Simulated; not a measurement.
# TiGa2, r2SCAN: a self-consistent calculation at fixed positions

Program: an electronic-structure code (development build), plane waves with its own PAW datasets. The cell is a known structure type with other elements put in, at an estimated volume. It was generated, and needn't be a real material.

## Input

Lengths are in Å, energies in eV and positions fractional. Keys for the starting density, mixing and convergence are left out.

```yaml
crystal:
  lattice:
    - [0.0, 2.994925, 2.994925]
    - [2.994925, 0.0, 2.994925]
    - [2.994925, 2.994925, 0.0]
  atoms:
    - { symbol: Ti, position: [0.0, 0.0, 0.0] }
    - { symbol: Ga, position: [0.25, 0.25, 0.25] }
    - { symbol: Ga, position: [0.75, 0.75, 0.75] }
kpoints:
  mp_grid: { grid: [5, 5, 5], shift: [0.0, 0.0, 0.0] }
magnetization:
  spin_polarized: false
scf:
  occupations: { method: fermi_dirac, width: 0.0502 }
  lower_state_search: "off"
hamiltonian:
  pseudopotentials: { kind: paw }
  xc: r2scan
basis:
  ecutwfc: 500
```

## Result

- Free energy: -10084.8189 eV per cell, -3361.6063 eV per atom (its zero depends on the PAW datasets)
- Energy extrapolated to zero smearing: -10084.8053 eV per cell
- Valence electrons: 38
- k-points at the start of the run: 10
- Spin: not polarised

Electrons near each atom are the smooth valence density's integral over a sphere (radii in Å: Ti 1.40, Ga 1.40). The spheres may overlap, only waves up to 11 Å⁻¹ are summed, and the values aren't ionic charges.

| Atom | Electrons |
|---|---|
| Ti 1 | 11.12 |
| Ga 2 | 12.24 |
| Ga 3 | 12.24 |

Long-wave Fourier components of the smooth valence density, as its integral over the cell times exp(-iG·r), in electrons:

| h k l | d, Å | Re | Im |
|---|---|---|---|
| 1 1 1 | 3.458 | 8.02 | 0.00 |
| 0 0 1 | 3.458 | 8.02 | 0.00 |
| 0 1 0 | 3.458 | 8.02 | 0.00 |
| 1 0 0 | 3.458 | 8.02 | 0.00 |
| 0 1 1 | 2.995 | -10.9 | 0.00 |
| 1 0 1 | 2.995 | -10.9 | 0.00 |
| 1 1 0 | 2.995 | -10.9 | 0.00 |
| 0 1 -1 | 2.118 | 19.6 | 0.00 |
| 1 0 -1 | 2.118 | 19.6 | 0.00 |
| 1 1 2 | 2.118 | 19.6 | 0.00 |
| 1 2 1 | 2.118 | 19.6 | 0.00 |
| 1 -1 0 | 2.118 | 19.6 | 0.00 |
| 2 1 1 | 2.118 | 19.6 | 0.00 |
| 0 1 2 | 1.806 | 4.17 | 0.00 |

This state isn't known to be the ground state.
